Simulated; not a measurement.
# Co2P2Tm, PBE: a self-consistent calculation at fixed positions

Program: an electronic-structure code (development build), plane waves with its own PAW datasets. The cell is a known structure type with other elements put in, then strained and with its atoms displaced. It was generated, and needn't be a real material.

## Input

Lengths are in Å, energies in eV and positions fractional. Keys for the starting density, mixing and convergence are left out.

```yaml
crystal:
  lattice:
    - [-0.01915, 3.845743, -0.014084]
    - [3.820092, -0.01915, 0.024864]
    - [1.870196, 1.930446, -4.630148]
  atoms:
    - { symbol: Co, position: [0.76307, 0.24285, 0.503173] }
    - { symbol: Co, position: [0.226536, 0.742456, 0.506927] }
    - { symbol: P, position: [0.385993, 0.387522, 0.253032] }
    - { symbol: P, position: [0.63687, 0.658155, 0.739374] }
    - { symbol: Tm, position: [0.983661, 0.019194, 0.005789] }
kpoints:
  mp_grid: { grid: [5, 5, 4], shift: [0.5, 0.5, 0.5] }
magnetization:
  spin_polarized: true
scf:
  occupations: { method: gaussian, width: 0.1064 }
hamiltonian:
  pseudopotentials: { kind: paw }
  xc: pbe
basis:
  ecutwfc: 420
```

## Result

- Free energy: -24679.8815 eV per cell, -4935.9763 eV per atom (its zero depends on the PAW datasets)
- Energy extrapolated to zero smearing: -24679.8521 eV per cell
- Valence electrons: 67
- k-points at the start of the run: 50
- Spin: collinear
- Total spin moment of the cell: about 2.8 μB

Electrons near each atom are the smooth valence density's integral over a sphere (radii in Å: Co 1.39, P 1.39, Tm 1.40). The spheres may overlap, only waves up to 11 Å⁻¹ are summed, and the values aren't ionic charges. The spin moments are the program's own, from other spheres that don't overlap.

| Atom | Electrons | Spin moment, μB |
|---|---|---|
| Co 1 | 17.45 | 0.65 |
| Co 2 | 17.45 | 0.66 |
| P 3 | 5.14 | 0.01 |
| P 4 | 5.33 | 0.00 |
| Tm 5 | 21.02 | 1.42 |

Long-wave Fourier components of the smooth valence density, as its integral over the cell times exp(-iG·r), in electrons:

| h k l | d, Å | Re | Im |
|---|---|---|---|
| 0 0 1 | 4.635 | -10.9 | 0.24 |
| 1 0 1 | 3.561 | 11.1 | 1.31 |
| 0 1 0 | 3.548 | 13.9 | -1.62 |
| 1 0 0 | 3.543 | 16.9 | 2.13 |
| 0 1 1 | 3.516 | 13.2 | -2.28 |
| 1 -1 0 | 2.724 | -6.63 | 3.83 |
| 1 1 1 | 2.697 | -6.36 | -2.49 |
| 0 1 -1 | 2.418 | 15.4 | -1.39 |
| 1 0 2 | 2.417 | 17.1 | 0.31 |
| 1 0 -1 | 2.400 | 12.0 | 1.55 |
| 0 1 2 | 2.387 | 15.0 | -2.74 |
| 1 -1 1 | 2.363 | 34.6 | 1.46 |
| 1 1 0 | 2.335 | 34.5 | 1.53 |
| 1 -1 -1 | 2.334 | 34.3 | 3.78 |

This state isn't known to be the ground state. An open f shell has many self-consistent states, and a run often ends in a higher one.
